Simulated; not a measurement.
# SnNiTh, a composed functional: a self-consistent calculation at fixed positions

Program: an electronic-structure code (development build), plane waves with its own PAW datasets. The cell matches entry 1523357 of the Crystallography Open Database, at 1.050 times its volume per atom.

## Input

Lengths are in Å, energies in eV and positions fractional. Keys for the starting density, mixing and convergence are left out.

```yaml
crystal:
  lattice:
    - [0.0, 3.32516495, 3.32516495]
    - [3.32516495, 0.0, 3.32516495]
    - [3.32516495, 3.32516495, 0.0]
  atoms:
    - { symbol: Sn, position: [0.0, 0.0, 0.0] }
    - { symbol: Ni, position: [0.25, 0.25, 0.25] }
    - { symbol: Th, position: [0.5, 0.5, 0.5] }
kpoints:
  mp_grid: { grid: [5, 5, 5], shift: [0.0, 0.0, 0.0] }
magnetization:
  spin_polarized: false
scf:
  occupations: { method: fermi_dirac, width: 0.0148 }
  lower_state_search: "off"
hamiltonian:
  pseudopotentials: { kind: paw }
  xc: { exchange: r2scan, correlation: pbe }
basis:
  ecutwfc: 500
```

## Result

- Free energy: -25127.3790 eV per cell, -8375.7930 eV per atom (its zero depends on the PAW datasets)
- Energy extrapolated to zero smearing: -25127.3790 eV per cell
- Valence electrons: 44
- k-points at the start of the run: 10
- Spin: not polarised

Electrons near each atom are the smooth valence density's integral over a sphere (radii in Å: Sn 1.40, Ni 1.38, Th 1.40). The spheres may overlap, only waves up to 11 Å⁻¹ are summed, and the values aren't ionic charges.

| Atom | Electrons |
|---|---|
| Sn 1 | 12.32 |
| Ni 2 | 17.69 |
| Th 3 | 8.47 |

Long-wave Fourier components of the smooth valence density, as the integral over the cell of the density times exp(-iG·r), in electrons:

| h k l | d, Å | Re | Im |
|---|---|---|---|
| 0 1 0 | 3.840 | 4.15 | -15.2 |
| 1 0 0 | 3.840 | 4.15 | -15.2 |
| 0 0 1 | 3.840 | 4.15 | -15.2 |
| 1 1 1 | 3.840 | 4.15 | 15.2 |
| 0 1 1 | 3.325 | -0.86 | 0.00 |
| 1 0 1 | 3.325 | -0.86 | 0.00 |
| 1 1 0 | 3.325 | -0.86 | 0.00 |
| 1 -1 0 | 2.351 | 20.1 | 0.00 |
| 0 1 -1 | 2.351 | 20.1 | 0.00 |
| 1 0 -1 | 2.351 | 20.1 | 0.00 |
| 1 2 1 | 2.351 | 20.1 | 0.00 |
| 2 1 1 | 2.351 | 20.1 | 0.00 |
| 1 1 2 | 2.351 | 20.1 | 0.00 |
| 0 2 1 | 2.005 | 4.15 | 10.4 |

This state isn't known to be the ground state. Spin polarisation was switched off, and a magnetic state may lie much lower.
